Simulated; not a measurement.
# Tl3Y3Mg3, r2SCAN: a self-consistent calculation at fixed positions

Program: an electronic-structure code (development build), plane waves with its own PAW datasets. The cell matches entry 7222790 of the Crystallography Open Database, at 0.971 times its volume per atom.

## Input

Lengths are in Å, energies in eV and positions fractional. Keys for the starting density, mixing and convergence are left out.

```yaml
crystal:
  lattice:
    - [3.716421, 6.43703, 0.0]
    - [-3.716421, 6.43703, 0.0]
    - [0.0, 0.0, 4.554288]
  atoms:
    - { symbol: Tl, position: [0.3333, 0.3334, 0.5] }
    - { symbol: Tl, position: [0.6667, 0.6666, 0.5] }
    - { symbol: "Y", position: [0.5712, 0.4288, 0.0] }
    - { symbol: "Y", position: [0.4288, 0.0, 0.0] }
    - { symbol: "Y", position: [0.0, 0.5712, 0.0] }
    - { symbol: Tl, position: [0.0, 0.0, 0.0] }
    - { symbol: Mg, position: [0.2442, 0.7558, 0.5] }
    - { symbol: Mg, position: [0.7558, 0.0, 0.5] }
    - { symbol: Mg, position: [0.0, 0.2442, 0.5] }
kpoints:
  mp_grid: { grid: [3, 3, 4], shift: [0.0, 0.0, 0.0] }
magnetization:
  spin_polarized: false
scf:
  occupations: { method: methfessel_paxton, width: 0.0207 }
  lower_state_search: "off"
hamiltonian:
  pseudopotentials: { kind: paw }
  xc: r2scan
basis:
  ecutwfc: 500
```

## Result

- Free energy: -51738.1341 eV per cell, -5748.6816 eV per atom (its zero depends on the PAW datasets)
- Energy extrapolated to zero smearing: -51738.1339 eV per cell
- Valence electrons: 102
- k-points at the start of the run: 12
- Spin: not polarised

Electrons near each atom are the smooth valence density's integral over a sphere (radii in Å: Tl 1.40, Y 1.40, Mg 1.40). The spheres may overlap, only waves up to 11 Å⁻¹ are summed, and the values aren't ionic charges.

| Atom | Electrons |
|---|---|
| Tl 1 | 11.60 |
| Tl 2 | 11.60 |
| Y 3 | 8.79 |
| Y 4 | 8.79 |
| Y 5 | 8.79 |
| Tl 6 | 11.55 |
| Mg 7 | 9.00 |
| Mg 8 | 9.00 |
| Mg 9 | 9.00 |

Long-wave Fourier components of the smooth valence density, as its integral over the cell times exp(-iG·r), in electrons:

| h k l | d, Å | Re | Im |
|---|---|---|---|
| 1 1 0 | 6.437 | 2.39 | 0.00 |
| 1 0 0 | 6.437 | 2.39 | 0.00 |
| 0 1 0 | 6.437 | 2.38 | 0.00 |
| 0 0 1 | 4.554 | -12.1 | 0.00 |
| 1 1 1 | 3.718 | 3.53 | 0.00 |
| 1 1 -1 | 3.718 | 3.53 | 0.00 |
| 1 0 1 | 3.718 | 3.53 | 0.00 |
| 1 0 -1 | 3.718 | 3.53 | 0.00 |
| 0 1 1 | 3.718 | 3.54 | 0.00 |
| 0 1 -1 | 3.718 | 3.54 | 0.00 |
| 2 1 0 | 3.716 | 10.9 | -4.33 |
| 1 2 0 | 3.716 | 10.9 | 4.33 |
| 1 -1 0 | 3.716 | 10.9 | 4.33 |
| 2 2 0 | 3.219 | 5.24 | 0.00 |

This state isn't known to be the ground state.
